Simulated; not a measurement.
# P2Ni2Y, PBEsol: a self-consistent calculation at fixed positions

Program: an electronic-structure code (development build), plane waves with its own PAW datasets. The cell is strained, with displaced atoms. It was generated, and needn't be a real material.

## Input

Lengths are in Å, energies in eV and positions fractional. Keys for the starting density, mixing and convergence are left out.

```yaml
crystal:
  lattice:
    - [-0.057539, 3.853307, 0.002391]
    - [3.739939, -0.057539, 0.02403]
    - [1.812145, 1.894992, -4.594075]
  atoms:
    - { symbol: P, position: [0.414263, 0.361131, 0.230327] }
    - { symbol: P, position: [0.654646, 0.647717, 0.758774] }
    - { symbol: Ni, position: [0.791996, 0.182948, 0.485782] }
    - { symbol: Ni, position: [0.182463, 0.705517, 0.555233] }
    - { symbol: "Y", position: [0.066085, 0.013807, 0.940276] }
kpoints:
  mp_grid: { grid: [5, 5, 4], shift: [0.0, 0.5, 0.0] }
magnetization:
  spin_polarized: false
scf:
  occupations: { method: fermi_dirac }
  lower_state_search: "off"
hamiltonian:
  pseudopotentials: { kind: paw }
  xc: pbesol
basis:
  ecutwfc: 420
```

## Result

- Free energy: -16888.7778 eV per cell, -3377.7556 eV per atom (its zero depends on the PAW datasets)
- Energy extrapolated to zero smearing: -16888.7537 eV per cell
- Valence electrons: 57
- k-points at the start of the run: 51
- Spin: not polarised

Electrons near each atom are the smooth valence density's integral over a sphere (radii in Å: P 1.39, Ni 1.38, Y 1.40). The spheres may overlap, only waves up to 11 Å⁻¹ are summed, and the values aren't ionic charges.

| Atom | Electrons |
|---|---|
| P 1 | 5.06 |
| P 2 | 6.13 |
| Ni 3 | 18.53 |
| Ni 4 | 18.61 |
| Y 5 | 9.22 |

Long-wave Fourier components of the smooth valence density, as its integral over the cell times exp(-iG·r), in electrons:

| h k l | d, Å | Re | Im |
|---|---|---|---|
| 0 0 1 | 4.607 | -22.9 | 6.91 |
| 1 0 0 | 3.556 | 12.3 | -0.99 |
| 1 0 1 | 3.552 | -0.93 | 0.58 |
| 0 1 0 | 3.480 | 5.23 | 0.27 |
| 0 1 1 | 3.449 | -6.09 | -0.10 |
| 1 -1 0 | 2.724 | -15.7 | 4.31 |
| 1 1 1 | 2.643 | -17.5 | -8.77 |
| 1 0 -1 | 2.403 | -8.73 | -5.82 |
| 1 0 2 | 2.400 | 2.58 | 1.50 |
| 0 1 -1 | 2.388 | 7.92 | -0.20 |
| 0 1 2 | 2.358 | 15.3 | 3.38 |
| 1 -1 1 | 2.353 | 25.1 | -8.86 |
| 1 -1 -1 | 2.337 | 22.0 | -5.14 |
| 0 0 2 | 2.304 | 21.4 | -3.10 |

This state isn't known to be the ground state.
